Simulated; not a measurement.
# La2S2F2, PBE: a self-consistent calculation at fixed positions

Program: an electronic-structure code (development build), plane waves with its own PAW datasets. The cell is strained, with displaced atoms. It was generated, and needn't be a real material.

## Input

Lengths are in Å, energies in eV and positions fractional. Keys for the starting density, mixing and convergence are left out.

```yaml
crystal:
  lattice:
    - [4.072388, -0.000821, 0.009291]
    - [-0.000821, 4.066148, -5.5e-05]
    - [0.016092, -9.5e-05, 7.062046]
  atoms:
    - { symbol: La, position: [0.262184, 0.235573, 0.234182] }
    - { symbol: La, position: [0.747134, 0.746119, 0.771974] }
    - { symbol: S, position: [0.250979, 0.242667, 0.657638] }
    - { symbol: S, position: [0.755499, 0.756058, 0.348902] }
    - { symbol: F, position: [0.72975, 0.240923, 0.004704] }
    - { symbol: F, position: [0.242337, 0.752606, 0.998622] }
kpoints:
  mp_grid: { grid: [5, 5, 3], shift: [0.5, 0.5, 0.5] }
magnetization:
  spin_polarized: false
scf:
  occupations: { method: fermi_dirac }
  lower_state_search: "off"
hamiltonian:
  pseudopotentials: { kind: paw }
  xc: pbe
basis:
  ecutwfc: 420
```

## Result

- Free energy: -15934.0759 eV per cell, -2655.6793 eV per atom (its zero depends on the PAW datasets)
- Energy extrapolated to zero smearing: -15934.0759 eV per cell
- Valence electrons: 48
- k-points at the start of the run: 38
- Spin: not polarised

Electrons near each atom are the smooth valence density's integral over a sphere (radii in Å: La 1.40, S 1.32, F 0.96). The spheres may overlap, only waves up to 11 Å⁻¹ are summed, and the values aren't ionic charges.

| Atom | Electrons |
|---|---|
| La 1 | 8.11 |
| La 2 | 8.10 |
| S 3 | 5.39 |
| S 4 | 5.39 |
| F 5 | 6.71 |
| F 6 | 6.71 |

Long-wave Fourier components of the smooth valence density, as its integral over the cell times exp(-iG·r), in electrons:

| h k l | d, Å | Re | Im |
|---|---|---|---|
| 0 0 1 | 7.062 | 9.50 | -0.05 |
| 1 0 0 | 4.072 | -0.95 | -0.03 |
| 0 1 0 | 4.066 | 1.20 | 0.03 |
| 1 0 1 | 3.535 | -4.74 | 0.24 |
| 0 0 2 | 3.531 | -0.59 | 0.24 |
| 0 1 -1 | 3.524 | 4.89 | 0.66 |
| 0 1 1 | 3.524 | -4.30 | -0.48 |
| 1 0 -1 | 3.521 | 3.56 | -0.17 |
| 1 -1 0 | 2.878 | 1.69 | -1.49 |
| 1 1 0 | 2.877 | -1.79 | 1.03 |
| 1 0 2 | 2.674 | -5.21 | 0.33 |
| 1 -1 1 | 2.668 | -12.3 | -0.52 |
| 1 1 1 | 2.667 | 12.1 | 0.90 |
| 0 1 -2 | 2.666 | 5.92 | 0.32 |

This state isn't known to be the ground state.
